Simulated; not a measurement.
# Zr4In8, PBE with spin-orbit coupling: a self-consistent calculation at fixed positions

Program: an electronic-structure code (development build), plane waves with its own PAW datasets. The cell is a known structure type with other elements put in, at an estimated volume. It was generated, and needn't be a real material.

## Input

Lengths are in Å, energies in eV and positions fractional. Keys for the starting density, mixing and convergence are left out.

```yaml
crystal:
  lattice:
    - [0.0, 4.123043, 0.0]
    - [4.123043, 0.0, 0.0]
    - [2.061522, 2.061522, -15.116364]
  atoms:
    - { symbol: Zr, position: [0.4516, 0.2016, 0.5968] }
    - { symbol: Zr, position: [0.2016, 0.4516, 0.0968] }
    - { symbol: Zr, position: [0.5484, 0.7984, 0.4032] }
    - { symbol: Zr, position: [0.7984, 0.5484, 0.9032] }
    - { symbol: In, position: [0.2832, 0.0332, 0.9336] }
    - { symbol: In, position: [0.0332, 0.2832, 0.4336] }
    - { symbol: In, position: [0.7168, 0.9668, 0.0664] }
    - { symbol: In, position: [0.9668, 0.7168, 0.5664] }
    - { symbol: In, position: [0.625, 0.375, 0.25] }
    - { symbol: In, position: [0.375, 0.625, 0.75] }
    - { symbol: In, position: [0.875, 0.125, 0.75] }
    - { symbol: In, position: [0.125, 0.875, 0.25] }
kpoints:
  mp_grid: { grid: [5, 5, 2], shift: [0.0, 0.0, 0.5] }
magnetization:
  noncollinear: true
  spin_orbit: true
scf:
  occupations: { method: fermi_dirac }
hamiltonian:
  pseudopotentials: { kind: paw_fr }
  xc: pbe
basis:
  ecutwfc: 420
```

## Result

- Free energy: -61538.5980 eV per cell, -5128.2165 eV per atom (its zero depends on the PAW datasets)
- Energy extrapolated to zero smearing: -61538.4572 eV per cell
- Valence electrons: 152
- k-points at the start of the run: 15
- Spin: spinor wavefunctions, with every site's spin moment under 0.01 μB

Electrons near each atom are the smooth valence density's integral over a sphere (radii in Å: Zr 1.40, In 1.40). The spheres may overlap, only waves up to 11 Å⁻¹ are summed, and the values aren't ionic charges.

| Atom | Electrons |
|---|---|
| Zr 1 | 10.01 |
| Zr 2 | 10.01 |
| Zr 3 | 10.01 |
| Zr 4 | 10.01 |
| In 5 | 11.71 |
| In 6 | 11.71 |
| In 7 | 11.71 |
| In 8 | 11.71 |
| In 9 | 11.63 |
| In 10 | 11.63 |
| In 11 | 11.61 |
| In 12 | 11.61 |

Long-wave Fourier components of the smooth valence density, as its integral over the cell times exp(-iG·r), in electrons:

| h k l | d, Å | Re | Im |
|---|---|---|---|
| 0 0 2 | 7.558 | -0.76 | 0.00 |
| 0 1 0 | 4.085 | 4.16 | 0.00 |
| 0 1 1 | 4.085 | 4.16 | 0.00 |
| 1 0 0 | 4.085 | 4.16 | 0.00 |
| 1 0 1 | 4.085 | -4.16 | 0.00 |
| 0 1 -1 | 3.816 | 4.31 | 0.00 |
| 1 0 -1 | 3.816 | -4.31 | 0.00 |
| 0 1 2 | 3.816 | 4.31 | 0.00 |
| 1 0 2 | 3.816 | 4.31 | 0.00 |
| 0 0 4 | 3.779 | 9.86 | 0.00 |
| 0 1 3 | 3.406 | 6.70 | 0.00 |
| 0 1 -2 | 3.406 | 6.70 | 0.00 |
| 1 0 3 | 3.406 | -6.70 | 0.00 |
| 1 0 -2 | 3.406 | 6.70 | 0.00 |

This state isn't known to be the ground state.
